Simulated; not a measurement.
# S4Cl4Nb2, PBE +U: a self-consistent calculation at fixed positions

Program: an electronic-structure code (development build), plane waves with its own PAW datasets. The cell is strained, with displaced atoms. It was generated, and needn't be a real material.

## Input

Lengths are in Å, energies in eV and positions fractional. Keys for the starting density, mixing and convergence are left out.

```yaml
crystal:
  lattice:
    - [-0.754694, 0.012358, 6.28547]
    - [-0.367231, -5.744386, 3.132981]
    - [6.048673, -0.005293, 3.160106]
  atoms:
    - { symbol: S, position: [0.855832, 0.998191, 0.313049], spin: 0.0 }
    - { symbol: S, position: [0.138422, 0.991403, 0.676252], spin: 0.0 }
    - { symbol: Cl, position: [0.435616, 0.575392, 0.240463], spin: 0.0 }
    - { symbol: Cl, position: [0.003265, 0.57993, 0.757872], spin: 0.0 }
    - { symbol: Cl, position: [0.554076, 0.431777, 0.746147], spin: 0.0 }
    - { symbol: Cl, position: [0.03673, 0.41037, 0.239039], spin: 0.0 }
    - { symbol: Nb, position: [0.13787, 0.741802, 0.984573], spin: 1.0 }
    - { symbol: Nb, position: [0.869771, 0.269281, 0.986741], spin: -1.0 }
    - { symbol: S, position: [0.654398, 0.985015, 0.145713], spin: 0.0 }
    - { symbol: S, position: [0.353497, 0.00078, 0.854339], spin: 0.0 }
kpoints:
  mp_grid: { grid: [4, 3, 3], shift: [0.5, 0.5, 0.5] }
magnetization:
  spin_polarized: true
scf:
  occupations: { method: fermi_dirac }
hamiltonian:
  pseudopotentials: { kind: paw }
  xc: pbe
  hubbard:
    projectors: all-electron-ortho-atomic
    sites: [{ species: Nb, l: d, u_eff: 3.9 }]
    double_counting: amf
basis:
  ecutwfc: 420
```

## Result

- Free energy: -17040.9214 eV per cell, -1704.0921 eV per atom (its zero depends on the PAW datasets)
- Energy extrapolated to zero smearing: -17040.9213 eV per cell
- Valence electrons: 78
- k-points at the start of the run: 18
- Spin: collinear
- Total spin moment of the cell: about 0.0 μB

Electrons near each atom are the smooth valence density's integral over a sphere (radii in Å: S 1.32, Cl 1.28, Nb 1.40). The spheres may overlap, only waves up to 11 Å⁻¹ are summed, and the values aren't ionic charges. The spin moments are the program's own, from other spheres that don't overlap.

| Atom | Electrons | Spin moment, μB |
|---|---|---|
| S 1 | 5.43 | -0.01 |
| S 2 | 5.38 | 0.00 |
| Cl 3 | 6.19 | 0.00 |
| Cl 4 | 6.23 | -0.01 |
| Cl 5 | 6.20 | 0.01 |
| Cl 6 | 6.18 | 0.00 |
| Nb 7 | 11.26 | 0.35 |
| Nb 8 | 11.09 | -0.36 |
| S 9 | 5.42 | 0.00 |
| S 10 | 5.33 | 0.00 |

Long-wave Fourier components of the smooth valence density, as the integral over the cell of the density times exp(-iG·r), in electrons:

| h k l | d, Å | Re | Im |
|---|---|---|---|
| 0 0 1 | 6.382 | 24.5 | 1.78 |
| 0 1 0 | 5.750 | -3.48 | 0.72 |
| 1 0 0 | 5.274 | 14.5 | -1.84 |
| 1 1 0 | 5.254 | 15.0 | 0.45 |
| 1 0 1 | 4.889 | 14.9 | 0.71 |
| 1 1 1 | 4.882 | 13.4 | 1.21 |
| 0 1 1 | 4.279 | -1.17 | -0.18 |
| 0 1 -1 | 4.266 | 0.21 | 0.74 |
| 1 0 -1 | 3.554 | 2.04 | -1.18 |
| 1 1 -1 | 3.544 | 2.06 | -2.16 |
| 1 -1 0 | 3.225 | -11.6 | 1.25 |
| 1 1 2 | 3.215 | 8.26 | -0.53 |
| 1 0 2 | 3.213 | 8.81 | 2.57 |
| 1 2 0 | 3.211 | -13.0 | 0.94 |

This state isn't known to be the ground state.
